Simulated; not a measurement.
# Mn2Ca2O2, a composed functional: a self-consistent calculation at fixed positions

Program: an electronic-structure code (development build), plane waves with its own PAW datasets. The cell is a known structure type with other elements put in, at an estimated volume. It was generated, and needn't be a real material.

## Input

Lengths are in Å, energies in eV and positions fractional. Keys for the starting density, mixing and convergence are left out.

```yaml
crystal:
  lattice:
    - [3.47730491, 0.0, 0.0]
    - [0.0, 3.47730491, 0.0]
    - [0.0, 0.0, 7.36175664]
  atoms:
    - { symbol: Mn, position: [0.0, 0.5, 0.0839], spin: 4.5 }
    - { symbol: Mn, position: [0.5, 0.0, 0.9161], spin: -4.5 }
    - { symbol: Ca, position: [0.0, 0.5, 0.6503] }
    - { symbol: Ca, position: [0.5, 0.0, 0.3497] }
    - { symbol: O, position: [0.0, 0.5, 0.33] }
    - { symbol: O, position: [0.5, 0.0, 0.67] }
kpoints:
  mp_grid: { grid: [5, 5, 3], shift: [0, 0, 0] }
magnetization:
  spin_polarized: true
scf:
  occupations: { method: fermi_dirac, width: 0.095 }
hamiltonian:
  pseudopotentials: { kind: paw }
  xc: { exchange: pbesol, correlation: pbesol, exx: { coeff: 0.387 } }
basis:
  ecutwfc: 420
```

## Result

- Free energy: -12506.3643 eV per cell, -2084.3940 eV per atom (its zero depends on the PAW datasets)
- Energy extrapolated to zero smearing: -12506.3622 eV per cell
- Valence electrons: 62
- k-points at the start of the run: 12
- Spin: collinear
- Total spin moment of the cell: about 0.0 μB

Electrons near each atom are the smooth valence density's integral over a sphere (radii in Å: Mn 1.40, Ca 1.40, O 0.95). The spheres may overlap, only waves up to 11 Å⁻¹ are summed, and the values aren't ionic charges. The spin moments are the program's own, from other spheres that don't overlap.

| Atom | Electrons | Spin moment, μB |
|---|---|---|
| Mn 1 | 14.59 | 3.53 |
| Mn 2 | 14.59 | -3.53 |
| Ca 3 | 8.60 | 0.01 |
| Ca 4 | 8.60 | -0.01 |
| O 5 | 5.79 | 0.03 |
| O 6 | 5.79 | -0.03 |

Long-wave Fourier components of the smooth valence density, as its integral over the cell times exp(-iG·r), in electrons:

| h k l | d, Å | Re | Im |
|---|---|---|---|
| 0 0 1 | 7.362 | 8.36 | 0.00 |
| 0 0 2 | 3.681 | 2.08 | 0.00 |
| 0 1 1 | 3.144 | 0.00 | 9.33 |
| 0 1 -1 | 3.144 | 0.00 | -9.33 |
| 1 0 1 | 3.144 | 0.00 | -9.33 |
| 1 0 -1 | 3.144 | 0.00 | 9.33 |
| 0 1 2 | 2.528 | 0.00 | 18.2 |
| 0 1 -2 | 2.528 | 0.00 | -18.2 |
| 1 0 2 | 2.528 | 0.00 | -18.2 |
| 1 0 -2 | 2.528 | 0.00 | 18.2 |
| 1 1 0 | 2.459 | -35.0 | 0.00 |
| 1 -1 0 | 2.459 | -35.0 | 0.00 |
| 0 0 3 | 2.454 | 16.6 | 0.00 |
| 1 1 1 | 2.332 | -6.02 | 0.00 |

This state isn't known to be the ground state.
